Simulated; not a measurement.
# Sb4Mo4Ir3Ru, PBE with spin-orbit coupling: a self-consistent calculation at fixed positions

Program: an electronic-structure code (development build), plane waves with its own PAW datasets. The cell is a crystal's, with a point defect. It was generated, and needn't be a real material.

## Input

Lengths are in Å, energies in eV and positions fractional. Keys for the starting density, mixing and convergence are left out.

```yaml
crystal:
  lattice:
    - [6.566203, -0.01384, 0.014808]
    - [-0.008836, 4.239321, -0.06036]
    - [0.017038, -0.108773, 7.425026]
  atoms:
    - { symbol: Sb, position: [0.744973, 0.265879, 0.368753] }
    - { symbol: Sb, position: [0.74117, 0.755066, 0.860912] }
    - { symbol: Sb, position: [0.288147, 0.274674, 0.112406] }
    - { symbol: Sb, position: [0.224487, 0.716627, 0.637613] }
    - { symbol: Mo, position: [0.035934, 0.241602, 0.796544] }
    - { symbol: Mo, position: [0.464116, 0.758288, 0.309997] }
    - { symbol: Mo, position: [0.537213, 0.222793, 0.675571] }
    - { symbol: Mo, position: [0.971553, 0.73341, 0.173585] }
    - { symbol: Ir, position: [0.12194, 0.231505, 0.451063] }
    - { symbol: Ir, position: [0.368395, 0.730597, 0.923319] }
    - { symbol: Ru, position: [0.644997, 0.244108, 0.05975] }
    - { symbol: Ir, position: [0.85146, 0.751844, 0.575617] }
kpoints:
  mp_grid: { grid: [3, 4, 3], shift: [0.0, 0.0, 0.0] }
magnetization:
  noncollinear: true
  spin_orbit: true
scf:
  occupations: { method: fermi_dirac, width: 0.1466 }
hamiltonian:
  pseudopotentials: { kind: paw_fr }
  xc: pbe
basis:
  ecutwfc: 420
```

## Result

- Free energy: -87552.2463 eV per cell, -7296.0205 eV per atom (its zero depends on the PAW datasets)
- Energy extrapolated to zero smearing: -87551.8721 eV per cell
- Valence electrons: 183
- k-points at the start of the run: 19
- Spin: spinor wavefunctions, with every site's spin moment under 0.01 μB

Electrons near each atom are the smooth valence density's integral over a sphere (radii in Å: Sb 1.40, Mo 1.40, Ir 1.40, Ru 1.40). The spheres may overlap, only waves up to 11 Å⁻¹ are summed, and the values aren't ionic charges.

| Atom | Electrons |
|---|---|
| Sb 1 | 13.66 |
| Sb 2 | 13.90 |
| Sb 3 | 13.64 |
| Sb 4 | 13.84 |
| Mo 5 | 12.65 |
| Mo 6 | 12.50 |
| Mo 7 | 12.54 |
| Mo 8 | 12.39 |
| Ir 9 | 16.17 |
| Ir 10 | 16.42 |
| Ru 11 | 15.57 |
| Ir 12 | 16.47 |

Long-wave Fourier components of the smooth valence density, as its integral over the cell times exp(-iG·r), in electrons:

| h k l | d, Å | Re | Im |
|---|---|---|---|
| 0 0 1 | 7.423 | -1.01 | 6.57 |
| 1 0 0 | 6.566 | -1.17 | 1.95 |
| 1 0 1 | 4.929 | -18.0 | 1.81 |
| 1 0 -1 | 4.907 | -20.3 | -5.29 |
| 0 1 0 | 4.238 | -2.54 | 0.57 |
| 0 1 -1 | 3.727 | 12.2 | 0.60 |
| 0 0 2 | 3.711 | 3.64 | -4.47 |
| 0 1 1 | 3.635 | -16.9 | 3.58 |
| 1 -1 0 | 3.567 | -1.12 | 2.17 |
| 1 1 0 | 3.554 | -0.15 | 4.71 |
| 2 0 0 | 3.283 | -12.1 | -0.97 |
| 1 -1 1 | 3.249 | -4.89 | 3.16 |
| 1 0 2 | 3.237 | -8.29 | -4.75 |
| 1 1 -1 | 3.233 | 2.66 | 7.31 |

This state isn't known to be the ground state.
